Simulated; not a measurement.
# InTbAu2, PBE: a self-consistent calculation at fixed positions

Program: an electronic-structure code (development build), plane waves with its own PAW datasets. The cell matches entry 1510429 of the Crystallography Open Database, at 0.973 times its volume per atom.

## Input

Lengths are in Å, energies in eV and positions fractional. Keys for the starting density, mixing and convergence are left out.

```yaml
crystal:
  lattice:
    - [0.0, 3.425539, 3.425539]
    - [3.425539, 0.0, 3.425539]
    - [3.425539, 3.425539, 0.0]
  atoms:
    - { symbol: In, position: [0.0, 0.0, 0.0] }
    - { symbol: Tb, position: [0.5, 0.5, 0.5] }
    - { symbol: Au, position: [0.25, 0.25, 0.25] }
    - { symbol: Au, position: [0.75, 0.75, 0.75] }
kpoints:
  mp_grid: { grid: [5, 5, 5], shift: [0.0, 0.0, 0.0] }
magnetization:
  spin_polarized: false
scf:
  occupations: { method: fermi_dirac }
  lower_state_search: "off"
hamiltonian:
  pseudopotentials: { kind: paw }
  xc: pbe
basis:
  ecutwfc: 420
```

## Result

- Free energy: -41837.7210 eV per cell, -10459.4303 eV per atom (its zero depends on the PAW datasets)
- Energy extrapolated to zero smearing: -41837.2936 eV per cell
- Valence electrons: 70
- k-points at the start of the run: 10
- Spin: not polarised

Electrons near each atom are the smooth valence density's integral over a sphere (radii in Å: In 1.40, Tb 1.40, Au 1.40). The spheres may overlap, only waves up to 11 Å⁻¹ are summed, and the values aren't ionic charges.

| Atom | Electrons |
|---|---|
| In 1 | 11.50 |
| Tb 2 | 16.98 |
| Au 3 | 17.92 |
| Au 4 | 17.92 |

Long-wave Fourier components of the smooth valence density, as its integral over the cell times exp(-iG·r), in electrons:

| h k l | d, Å | Re | Im |
|---|---|---|---|
| 0 1 0 | 3.955 | -4.67 | 0.00 |
| 1 0 0 | 3.955 | -4.67 | 0.00 |
| 1 1 1 | 3.955 | -4.67 | 0.00 |
| 0 0 1 | 3.955 | -4.67 | 0.00 |
| 1 1 0 | 3.425 | -4.87 | 0.00 |
| 0 1 1 | 3.425 | -4.87 | 0.00 |
| 1 0 1 | 3.425 | -4.87 | 0.00 |
| 1 -1 0 | 2.422 | 34.3 | 0.00 |
| 0 1 -1 | 2.422 | 34.3 | 0.00 |
| 1 0 -1 | 2.422 | 34.3 | 0.00 |
| 1 2 1 | 2.422 | 34.3 | 0.00 |
| 2 1 1 | 2.422 | 34.3 | 0.00 |
| 1 1 2 | 2.422 | 34.3 | 0.00 |
| 0 2 1 | 2.066 | -3.09 | 0.00 |

This state isn't known to be the ground state.
